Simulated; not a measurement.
# Rb2Eu2Cr2O8, PBE: a self-consistent calculation at fixed positions

Program: an electronic-structure code (development build), plane waves with its own PAW datasets. The cell is disordered. It was generated, and needn't be a real material.

## Input

Lengths are in Å, energies in eV and positions fractional. Keys for the starting density, mixing and convergence are left out.

```yaml
crystal:
  lattice:
    - [6.313955, 0.060937, -0.056879]
    - [-0.889663, 7.333053, -0.974626]
    - [1.394591, -0.001597, 6.670971]
  atoms:
    - { symbol: Rb, position: [0.099164, 0.077151, 0.636176] }
    - { symbol: Rb, position: [0.307992, 0.656589, 0.798361] }
    - { symbol: Eu, position: [0.747369, 0.434212, 0.949614] }
    - { symbol: Eu, position: [0.66771, 0.21132, 0.394504] }
    - { symbol: Cr, position: [0.004276, 0.720904, 0.276064] }
    - { symbol: Cr, position: [0.529564, 0.790418, 0.221676] }
    - { symbol: O, position: [0.982255, 0.524629, 0.54598] }
    - { symbol: O, position: [0.362457, 0.216615, 0.033737] }
    - { symbol: O, position: [0.7071, 0.866044, 0.508956] }
    - { symbol: O, position: [0.506258, 0.094221, 0.78078] }
    - { symbol: O, position: [0.626453, 0.583569, 0.426462] }
    - { symbol: O, position: [0.879306, 0.728558, 0.737326] }
    - { symbol: O, position: [0.288385, 0.516593, 0.191292] }
    - { symbol: O, position: [0.683219, 0.917071, 0.825653] }
kpoints:
  mp_grid: { grid: [3, 3, 3], shift: [0.0, 0.5, 0.5] }
magnetization:
  spin_polarized: false
scf:
  occupations: { method: fermi_dirac }
  lower_state_search: "off"
hamiltonian:
  pseudopotentials: { kind: paw }
  xc: pbe
basis:
  ecutwfc: 420
```

## Result

- Free energy: -35325.7532 eV per cell, -2523.2681 eV per atom (its zero depends on the PAW datasets)
- Energy extrapolated to zero smearing: -35324.6028 eV per cell
- Valence electrons: 128
- k-points at the start of the run: 14
- Spin: not polarised

Electrons near each atom are the smooth valence density's integral over a sphere (radii in Å: Rb 1.40, Eu 1.40, Cr 1.40, O 0.95). The spheres may overlap, only waves up to 11 Å⁻¹ are summed, and the values aren't ionic charges.

| Atom | Electrons |
|---|---|
| Rb 1 | 7.47 |
| Rb 2 | 7.48 |
| Eu 3 | 14.60 |
| Eu 4 | 14.61 |
| Cr 5 | 12.61 |
| Cr 6 | 12.67 |
| O 7 | 5.32 |
| O 8 | 5.26 |
| O 9 | 5.32 |
| O 10 | 5.30 |
| O 11 | 5.34 |
| O 12 | 5.30 |
| O 13 | 5.32 |
| O 14 | 5.26 |

Long-wave Fourier components of the smooth valence density, as its integral over the cell times exp(-iG·r), in electrons:

| h k l | d, Å | Re | Im |
|---|---|---|---|
| 0 1 0 | 7.339 | -9.18 | 16.0 |
| 0 0 1 | 6.622 | -5.46 | -7.59 |
| 1 0 0 | 6.172 | -12.7 | 27.2 |
| 0 1 -1 | 5.284 | -19.1 | -11.3 |
| 1 0 1 | 4.992 | -9.33 | -1.39 |
| 1 -1 0 | 4.925 | -12.2 | -10.2 |
| 0 1 1 | 4.617 | -0.70 | 4.47 |
| 1 1 0 | 4.545 | -7.93 | 8.71 |
| 1 -1 1 | 4.492 | 3.89 | -0.20 |
| 1 0 -1 | 4.153 | -8.96 | -15.3 |
| 1 1 1 | 3.840 | 4.93 | -13.3 |
| 0 2 0 | 3.670 | -13.2 | -10.4 |
| 1 1 -1 | 3.662 | -5.76 | -3.16 |
| 1 -1 -1 | 3.569 | -2.82 | -7.63 |

This state isn't known to be the ground state.
